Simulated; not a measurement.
# Ru16, PBE: a self-consistent calculation at fixed positions

Program: an electronic-structure code (development build), plane waves with its own PAW datasets. The cell is a slab in vacuum. It was generated, and needn't be a real material.

## Input

Lengths are in Å, energies in eV and positions fractional. Keys for the starting density, mixing and convergence are left out.

```yaml
crystal:
  lattice:
    - [2.673697, 0.0, 0.0]
    - [1.323712, -2.317166, 0.0]
    - [0.0, 0.0, 46.51863]
  atoms:
    - { symbol: Ru, position: [0.339737, 0.325738, 0.068586] }
    - { symbol: Ru, position: [0.39243, 0.245606, 0.158399] }
    - { symbol: Ru, position: [0.402407, 0.250154, 0.251919] }
    - { symbol: Ru, position: [0.336003, 0.275984, 0.340715] }
    - { symbol: Ru, position: [0.325735, 0.284767, 0.436231] }
    - { symbol: Ru, position: [0.350618, 0.277975, 0.525069] }
    - { symbol: Ru, position: [0.346993, 0.203426, 0.61963] }
    - { symbol: Ru, position: [0.311156, 0.229874, 0.710171] }
    - { symbol: Ru, position: [0.644437, 0.710441, 0.024247] }
    - { symbol: Ru, position: [0.679237, 0.693102, 0.11316] }
    - { symbol: Ru, position: [0.619793, 0.692842, 0.20681] }
    - { symbol: Ru, position: [0.73719, 0.626936, 0.294441] }
    - { symbol: Ru, position: [0.65273, 0.644331, 0.387381] }
    - { symbol: Ru, position: [0.750584, 0.544808, 0.476638] }
    - { symbol: Ru, position: [0.641721, 0.564021, 0.568615] }
    - { symbol: Ru, position: [0.743174, 0.524263, 0.660695] }
kpoints:
  mp_grid: { grid: [8, 8, 1], shift: [0.0, 0.5, 0.0] }
magnetization:
  spin_polarized: false
scf:
  occupations: { method: fermi_dirac }
  lower_state_search: "off"
hamiltonian:
  pseudopotentials: { kind: paw }
  xc: pbe
basis:
  ecutwfc: 420
```

## Result

- Free energy: -94054.4445 eV per cell, -5878.4028 eV per atom (its zero depends on the PAW datasets)
- Energy extrapolated to zero smearing: -94054.1920 eV per cell
- Valence electrons: 256
- k-points at the start of the run: 32
- Spin: not polarised

Electrons near each atom are the smooth valence density's integral over a sphere (radii in Å: Ru 1.40). The spheres may overlap, only waves up to 11 Å⁻¹ are summed, and the values aren't ionic charges.

| Atom | Electrons |
|---|---|
| Ru 1 | 15.63 |
| Ru 2 | 15.49 |
| Ru 3 | 15.73 |
| Ru 4 | 15.49 |
| Ru 5 | 15.74 |
| Ru 6 | 15.56 |
| Ru 7 | 15.63 |
| Ru 8 | 15.11 |
| Ru 9 | 15.30 |
| Ru 10 | 15.62 |
| Ru 11 | 15.50 |
| Ru 12 | 15.68 |
| Ru 13 | 15.40 |
| Ru 14 | 15.76 |
| Ru 15 | 15.49 |
| Ru 16 | 15.65 |

Long-wave Fourier components of the smooth valence density, as its integral over the cell times exp(-iG·r), in electrons:

| h k l | d, Å | Re | Im |
|---|---|---|---|
| 0 0 1 | 46.519 | -54.8 | -62.9 |
| 0 0 2 | 23.259 | 6.17 | -54.9 |
| 0 0 3 | 15.506 | 17.2 | -12.9 |
| 0 0 4 | 11.630 | -4.25 | -2.47 |
| 0 0 5 | 9.304 | -12.9 | -21.7 |
| 0 0 6 | 7.753 | 4.31 | -13.2 |
| 0 0 7 | 6.646 | 4.62 | -2.77 |
| 0 0 8 | 5.815 | -4.84 | -4.38 |
| 0 0 9 | 5.169 | -0.83 | -11.0 |
| 0 0 10 | 4.652 | -5.13 | -11.0 |
| 0 0 11 | 4.229 | 12.4 | -2.42 |
| 0 0 12 | 3.877 | -15.6 | 0.78 |
| 0 0 13 | 3.578 | 0.84 | -14.1 |
| 0 0 14 | 3.323 | 7.40 | -5.27 |

This state isn't known to be the ground state.
